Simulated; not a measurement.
# Se8La4Cu4, PBE +U: a self-consistent calculation at fixed positions

Program: an electronic-structure code (development build), plane waves with its own PAW datasets. The cell is strained, with displaced atoms. It was generated, and needn't be a real material.

## Input

Lengths are in Å, energies in eV and positions fractional. Keys for the starting density, mixing and convergence are left out.

```yaml
crystal:
  lattice:
    - [6.670585, -0.002679, -0.000951]
    - [-0.002981, 7.426411, 0.001752]
    - [-0.930554, 0.002024, 6.993224]
  atoms:
    - { symbol: Se, position: [0.549119, 0.293487, 0.997328] }
    - { symbol: Se, position: [0.435567, 0.761141, 0.51407] }
    - { symbol: Se, position: [0.424413, 0.72975, 0.00608] }
    - { symbol: Se, position: [0.598613, 0.220766, 0.50658] }
    - { symbol: La, position: [0.320941, 0.087964, 0.21248] }
    - { symbol: La, position: [0.684885, 0.588621, 0.289023] }
    - { symbol: La, position: [0.672568, 0.917375, 0.820598] }
    - { symbol: La, position: [0.291935, 0.491051, 0.671921] }
    - { symbol: Se, position: [0.082771, 0.404675, 0.257307] }
    - { symbol: Se, position: [0.960684, 0.885646, 0.254726] }
    - { symbol: Se, position: [0.878906, 0.615967, 0.765146] }
    - { symbol: Se, position: [0.101229, 0.108188, 0.763185] }
    - { symbol: Cu, position: [0.04156, 0.667939, 0.039959], spin: 1.0 }
    - { symbol: Cu, position: [0.913665, 0.175916, 0.465659], spin: 1.0 }
    - { symbol: Cu, position: [0.936818, 0.333332, 0.934264], spin: 1.0 }
    - { symbol: Cu, position: [0.065441, 0.848165, 0.570343], spin: 1.0 }
kpoints:
  mp_grid: { grid: [3, 3, 3], shift: [0.0, 0.5, 0.5] }
magnetization:
  spin_polarized: true
scf:
  occupations: { method: methfessel_paxton, width: 0.107 }
hamiltonian:
  pseudopotentials: { kind: paw }
  xc: pbe
  hubbard:
    sites: [{ species: Cu, l: d, u_eff: 5.15 }]
    projectors: all-electron-ortho-atomic
basis:
  ecutwfc: 420
```

## Result

- Free energy: -95268.9991 eV per cell, -5954.3124 eV per atom (its zero depends on the PAW datasets)
- Energy extrapolated to zero smearing: -95268.9991 eV per cell
- Valence electrons: 248
- k-points at the start of the run: 14
- Spin: collinear, with every site's spin moment under 0.01 μB

Electrons near each atom are the smooth valence density's integral over a sphere (radii in Å: Se 1.40, La 1.40, Cu 1.40). The spheres may overlap, only waves up to 11 Å⁻¹ are summed, and the values aren't ionic charges.

| Atom | Electrons |
|---|---|
| Se 1 | 15.16 |
| Se 2 | 15.40 |
| Se 3 | 15.34 |
| Se 4 | 15.29 |
| La 5 | 8.30 |
| La 6 | 8.31 |
| La 7 | 8.37 |
| La 8 | 8.31 |
| Se 9 | 15.22 |
| Se 10 | 15.31 |
| Se 11 | 15.44 |
| Se 12 | 15.19 |
| Cu 13 | 19.01 |
| Cu 14 | 18.80 |
| Cu 15 | 18.62 |
| Cu 16 | 18.75 |

Long-wave Fourier components of the smooth valence density, as the integral over the cell of the density times exp(-iG·r), in electrons:

| h k l | d, Å | Re | Im |
|---|---|---|---|
| 0 1 0 | 7.426 | -3.29 | 5.16 |
| 0 0 1 | 6.993 | 1.22 | 6.70 |
| 1 0 0 | 6.612 | 48.8 | 2.03 |
| 1 0 -1 | 5.156 | 4.12 | -3.24 |
| 0 1 1 | 5.092 | -33.8 | 5.77 |
| 0 1 -1 | 5.090 | -30.5 | 1.37 |
| 1 -1 0 | 4.940 | -16.6 | -3.88 |
| 1 1 0 | 4.937 | 20.5 | -4.64 |
| 1 0 1 | 4.516 | -2.55 | -0.90 |
| 1 -1 -1 | 4.237 | -16.6 | -10.1 |
| 1 1 -1 | 4.234 | -41.9 | -2.10 |
| 1 -1 1 | 3.859 | -12.8 | -7.96 |
| 1 1 1 | 3.858 | -20.3 | 1.66 |
| 0 2 0 | 3.713 | -54.1 | -2.12 |

This state isn't known to be the ground state.
